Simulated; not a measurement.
# Cl6P2Hg2, PBE: a self-consistent calculation at fixed positions

Program: an electronic-structure code (development build), plane waves with its own PAW datasets. The cell is a known structure type with other elements put in, at an estimated volume. It was generated, and needn't be a real material.

## Input

Lengths are in Å, energies in eV and positions fractional. Keys for the starting density, mixing and convergence are left out.

```yaml
crystal:
  lattice:
    - [3.401902, 5.892265, 0.0]
    - [-3.401902, 5.892265, 0.0]
    - [-3.401902, 1.964084, 5.736785]
  atoms:
    - { symbol: Cl, position: [0.665, 0.085, 0.75] }
    - { symbol: Cl, position: [0.25, 0.915, 0.75] }
    - { symbol: Cl, position: [0.835, 0.5, 0.75] }
    - { symbol: Cl, position: [0.75, 0.085, 0.25] }
    - { symbol: Cl, position: [0.335, 0.915, 0.25] }
    - { symbol: Cl, position: [0.165, 0.5, 0.25] }
    - { symbol: P, position: [0.0, 0.0, 0.0] }
    - { symbol: P, position: [0.5, 0.0, 0.5] }
    - { symbol: Hg, position: [0.25, 0.5, 0.75] }
    - { symbol: Hg, position: [0.75, 0.5, 0.25] }
kpoints:
  mp_grid: { grid: [3, 4, 3], shift: [0.5, 0.5, 0.0] }
magnetization:
  spin_polarized: false
scf:
  occupations: { method: fermi_dirac }
  lower_state_search: "off"
hamiltonian:
  pseudopotentials: { kind: paw }
  xc: pbe
basis:
  ecutwfc: 420
```

## Result

- Free energy: -35615.9298 eV per cell, -3561.5930 eV per atom (its zero depends on the PAW datasets)
- Energy extrapolated to zero smearing: -35615.8350 eV per cell
- Valence electrons: 92
- k-points at the start of the run: 18
- Spin: not polarised

Electrons near each atom are the smooth valence density's integral over a sphere (radii in Å: Cl 1.28, P 1.39, Hg 1.40). The spheres may overlap, only waves up to 11 Å⁻¹ are summed, and the values aren't ionic charges.

| Atom | Electrons |
|---|---|
| Cl 1 | 6.15 |
| Cl 2 | 6.15 |
| Cl 3 | 6.15 |
| Cl 4 | 6.15 |
| Cl 5 | 6.15 |
| Cl 6 | 6.15 |
| P 7 | 4.07 |
| P 8 | 4.07 |
| Hg 9 | 18.46 |
| Hg 10 | 18.46 |

Long-wave Fourier components of the smooth valence density, as its integral over the cell times exp(-iG·r), in electrons:

| h k l | d, Å | Re | Im |
|---|---|---|---|
| 1 1 1 | 4.862 | -19.0 | 0.00 |
| 0 1 0 | 4.862 | -19.0 | 0.00 |
| 1 0 -1 | 4.862 | -19.0 | 0.00 |
| 1 0 1 | 3.475 | 26.0 | 0.00 |
| 0 1 2 | 3.475 | 26.0 | 0.00 |
| 1 1 -1 | 3.475 | 26.0 | 0.00 |
| 1 -1 -1 | 3.402 | 21.5 | 0.00 |
| 1 2 1 | 3.402 | 21.5 | 0.00 |
| 2 1 0 | 3.402 | 21.5 | 0.00 |
| 1 2 2 | 2.926 | -12.6 | 0.00 |
| 1 -1 0 | 2.926 | -12.6 | 0.00 |
| 1 -1 -2 | 2.926 | 12.6 | 0.00 |
| 2 1 1 | 2.926 | 12.6 | 0.00 |
| 1 2 0 | 2.926 | 12.6 | 0.00 |

This state isn't known to be the ground state.
